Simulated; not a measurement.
# CsAlV2O8, PBE: a self-consistent calculation at fixed positions

Program: an electronic-structure code (development build), plane waves with its own PAW datasets. The cell is a known structure type with other elements put in, then strained and with its atoms displaced. It was generated, and needn't be a real material.

## Input

Lengths are in Å, energies in eV and positions fractional. Keys for the starting density, mixing and convergence are left out.

```yaml
crystal:
  lattice:
    - [5.747374, 0.06181, 0.021291]
    - [-2.820158, 4.863658, -0.025122]
    - [0.030827, -0.024202, 8.15852]
  atoms:
    - { symbol: Cs, position: [0.998109, 0.99709, 0.993139] }
    - { symbol: Al, position: [0.003579, 0.004054, 0.502354] }
    - { symbol: V, position: [0.329358, 0.663903, 0.708622] }
    - { symbol: V, position: [0.659595, 0.337817, 0.291676] }
    - { symbol: O, position: [0.338264, 0.671405, 0.916443] }
    - { symbol: O, position: [0.670171, 0.332217, 0.082635] }
    - { symbol: O, position: [0.154128, 0.313099, 0.636222] }
    - { symbol: O, position: [0.680952, 0.842341, 0.63743] }
    - { symbol: O, position: [0.161994, 0.837301, 0.638991] }
    - { symbol: O, position: [0.313998, 0.15242, 0.361378] }
    - { symbol: O, position: [0.841096, 0.684857, 0.360241] }
    - { symbol: O, position: [0.844122, 0.162092, 0.361725] }
kpoints:
  mp_grid: { grid: [4, 4, 3], shift: [0.0, 0.5, 0.5] }
magnetization:
  spin_polarized: true
scf:
  occupations: { method: fermi_dirac }
hamiltonian:
  pseudopotentials: { kind: paw }
  xc: pbe
basis:
  ecutwfc: 420
```

## Result

- Free energy: -16577.9864 eV per cell, -1381.4989 eV per atom (its zero depends on the PAW datasets)
- Energy extrapolated to zero smearing: -16577.8910 eV per cell
- Valence electrons: 86
- k-points at the start of the run: 24
- Spin: collinear
- Total spin moment of the cell: about -1.9 μB

Electrons near each atom are the smooth valence density's integral over a sphere (radii in Å: Cs 1.40, Al 1.40, V 1.40, O 0.95). The spheres may overlap, only waves up to 11 Å⁻¹ are summed, and the values aren't ionic charges. The spin moments are the program's own, from other spheres that don't overlap.

| Atom | Electrons | Spin moment, μB |
|---|---|---|
| Cs 1 | 6.69 | 0.00 |
| Al 2 | 3.37 | 0.00 |
| V 3 | 13.92 | 0.09 |
| V 4 | 13.79 | 0.11 |
| O 5 | 5.57 | -0.14 |
| O 6 | 5.56 | -0.16 |
| O 7 | 5.64 | -0.22 |
| O 8 | 5.57 | -0.31 |
| O 9 | 5.63 | -0.19 |
| O 10 | 5.61 | -0.23 |
| O 11 | 5.62 | -0.21 |
| O 12 | 5.56 | -0.35 |

Long-wave Fourier components of the smooth valence density, as its integral over the cell times exp(-iG·r), in electrons:

| h k l | d, Å | Re | Im |
|---|---|---|---|
| 0 0 1 | 8.158 | -13.3 | 0.30 |
| 1 0 0 | 5.003 | -1.41 | -0.32 |
| 1 -1 0 | 4.909 | -1.33 | -0.20 |
| 0 1 0 | 4.894 | -1.49 | 0.28 |
| 1 0 1 | 4.272 | 24.3 | 0.90 |
| 1 0 -1 | 4.258 | -29.7 | -0.10 |
| 1 -1 1 | 4.224 | -30.2 | -0.73 |
| 0 1 -1 | 4.208 | 24.3 | -0.12 |
| 1 -1 -1 | 4.189 | 24.7 | 0.58 |
| 0 1 1 | 4.185 | -29.3 | 0.49 |
| 0 0 2 | 4.079 | -10.9 | 0.38 |
| 1 0 2 | 3.167 | 0.57 | 0.28 |
| 1 0 -2 | 3.156 | 15.0 | 0.41 |
| 1 -1 2 | 3.152 | 15.0 | 1.37 |

This state isn't known to be the ground state.
